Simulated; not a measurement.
# TaS2Cs, PBE: a self-consistent calculation at fixed positions

Program: an electronic-structure code (development build), plane waves with its own PAW datasets. The cell is a known structure type with other elements put in, at an estimated volume. It was generated, and needn't be a real material.

## Input

Lengths are in Å, energies in eV and positions fractional. Keys for the starting density, mixing and convergence are left out.

```yaml
crystal:
  lattice:
    - [1.873721, 3.245379, 0.0]
    - [-1.873721, 3.245379, 0.0]
    - [0.0, -2.163582, 7.847307]
  atoms:
    - { symbol: Ta, position: [0.0, 0.0, 0.0] }
    - { symbol: S, position: [0.61, 0.61, 0.83] }
    - { symbol: Cs, position: [0.83, 0.83, 0.49] }
    - { symbol: S, position: [0.4, 0.4, 0.2] }
kpoints:
  mp_grid: { grid: [6, 6, 3], shift: [0.5, 0.5, 0.0] }
magnetization:
  spin_polarized: false
scf:
  occupations: { method: fermi_dirac }
  lower_state_search: "off"
hamiltonian:
  pseudopotentials: { kind: paw }
  xc: pbe
basis:
  ecutwfc: 420
```

## Result

- Free energy: -17410.4880 eV per cell, -4352.6220 eV per atom (its zero depends on the PAW datasets)
- Energy extrapolated to zero smearing: -17410.4570 eV per cell
- Valence electrons: 34
- k-points at the start of the run: 33
- Spin: not polarised

Electrons near each atom are the smooth valence density's integral over a sphere (radii in Å: Ta 1.40, S 1.32, Cs 1.40). The spheres may overlap, only waves up to 11 Å⁻¹ are summed, and the values aren't ionic charges.

| Atom | Electrons |
|---|---|
| Ta 1 | 10.98 |
| S 2 | 5.47 |
| Cs 3 | 6.76 |
| S 4 | 5.40 |

Long-wave Fourier components of the smooth valence density, as its integral over the cell times exp(-iG·r), in electrons:

| h k l | d, Å | Re | Im |
|---|---|---|---|
| 0 0 1 | 7.847 | 8.38 | -0.89 |
| 0 0 2 | 3.924 | 7.66 | 1.56 |
| 1 1 -1 | 3.215 | 3.98 | -3.16 |
| 0 1 0 | 3.215 | 3.97 | 3.16 |
| 1 0 0 | 3.215 | 3.97 | 3.16 |
| 1 1 0 | 3.129 | 6.55 | 2.68 |
| 0 1 -1 | 3.129 | 6.55 | -2.68 |
| 1 0 -1 | 3.129 | 6.55 | -2.68 |
| 0 1 1 | 2.842 | 0.81 | -1.87 |
| 1 0 1 | 2.842 | 0.81 | -1.87 |
| 1 1 -2 | 2.842 | 0.82 | 1.87 |
| 0 1 -2 | 2.672 | 11.0 | 2.49 |
| 1 0 -2 | 2.672 | 11.0 | 2.49 |
| 1 1 1 | 2.672 | 11.0 | -2.49 |

This state isn't known to be the ground state.
